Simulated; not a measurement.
# Cs3Cl6Zr, r2SCAN: a self-consistent calculation at fixed positions

Program: an electronic-structure code (development build), plane waves with its own PAW datasets. The cell is a known structure type with other elements put in, then strained and with its atoms displaced. It was generated, and needn't be a real material.

## Input

Lengths are in Å, energies in eV and positions fractional. Keys for the starting density, mixing and convergence are left out.

```yaml
crystal:
  lattice:
    - [0.003022, 5.456809, 5.463622]
    - [5.641285, -0.04944, 5.516084]
    - [5.587612, 5.455598, 0.004233]
  atoms:
    - { symbol: Cs, position: [0.28395, 0.216203, 0.211805] }
    - { symbol: Cs, position: [0.76799, 0.76551, 0.745364] }
    - { symbol: Cs, position: [0.511071, 0.48223, 0.48779] }
    - { symbol: Cl, position: [0.199358, 0.817286, 0.757933] }
    - { symbol: Cl, position: [0.761432, 0.255119, 0.755199] }
    - { symbol: Cl, position: [0.805998, 0.19193, 0.221598] }
    - { symbol: Cl, position: [0.215941, 0.784329, 0.24916] }
    - { symbol: Cl, position: [0.780959, 0.75944, 0.205991] }
    - { symbol: Cl, position: [0.208654, 0.260291, 0.779426] }
    - { symbol: Zr, position: [0.01509, 0.997151, 0.980795] }
kpoints:
  mp_grid: { grid: [3, 3, 3], shift: [0.5, 0.5, 0.0] }
magnetization:
  spin_polarized: false
scf:
  occupations: { method: fermi_dirac }
  lower_state_search: "off"
hamiltonian:
  pseudopotentials: { kind: paw }
  xc: r2scan
basis:
  ecutwfc: 500
```

## Result

- Free energy: -27774.2197 eV per cell, -2777.4220 eV per atom (its zero depends on the PAW datasets)
- Energy extrapolated to zero smearing: -27774.1101 eV per cell
- Valence electrons: 81
- k-points at the start of the run: 14
- Spin: not polarised

Electrons near each atom are the smooth valence density's integral over a sphere (radii in Å: Cs 1.40, Cl 1.28, Zr 1.40). The spheres may overlap, only waves up to 11 Å⁻¹ are summed, and the values aren't ionic charges.

| Atom | Electrons |
|---|---|
| Cs 1 | 6.67 |
| Cs 2 | 6.67 |
| Cs 3 | 6.80 |
| Cl 4 | 6.36 |
| Cl 5 | 6.28 |
| Cl 6 | 6.31 |
| Cl 7 | 6.28 |
| Cl 8 | 6.27 |
| Cl 9 | 6.30 |
| Zr 10 | 10.11 |

Long-wave Fourier components of the smooth valence density, as its integral over the cell times exp(-iG·r), in electrons:

| h k l | d, Å | Re | Im |
|---|---|---|---|
| 0 1 0 | 6.441 | 10.9 | -0.79 |
| 1 1 1 | 6.364 | 3.09 | -0.51 |
| 1 0 0 | 6.360 | 10.8 | -0.12 |
| 0 0 1 | 6.359 | 8.76 | 0.98 |
| 0 1 1 | 5.612 | 16.5 | -2.01 |
| 1 1 0 | 5.487 | 15.1 | 0.04 |
| 1 0 1 | 5.481 | 14.6 | 1.43 |
| 1 2 1 | 3.944 | 12.3 | 0.97 |
| 1 -1 0 | 3.939 | 13.8 | -4.66 |
| 1 0 -1 | 3.904 | 12.7 | -3.29 |
| 1 1 2 | 3.904 | 11.0 | 4.12 |
| 0 1 -1 | 3.895 | 11.4 | -0.11 |
| 2 1 1 | 3.861 | 11.5 | -1.81 |
| 0 2 1 | 3.391 | -7.11 | -1.01 |

This state isn't known to be the ground state.
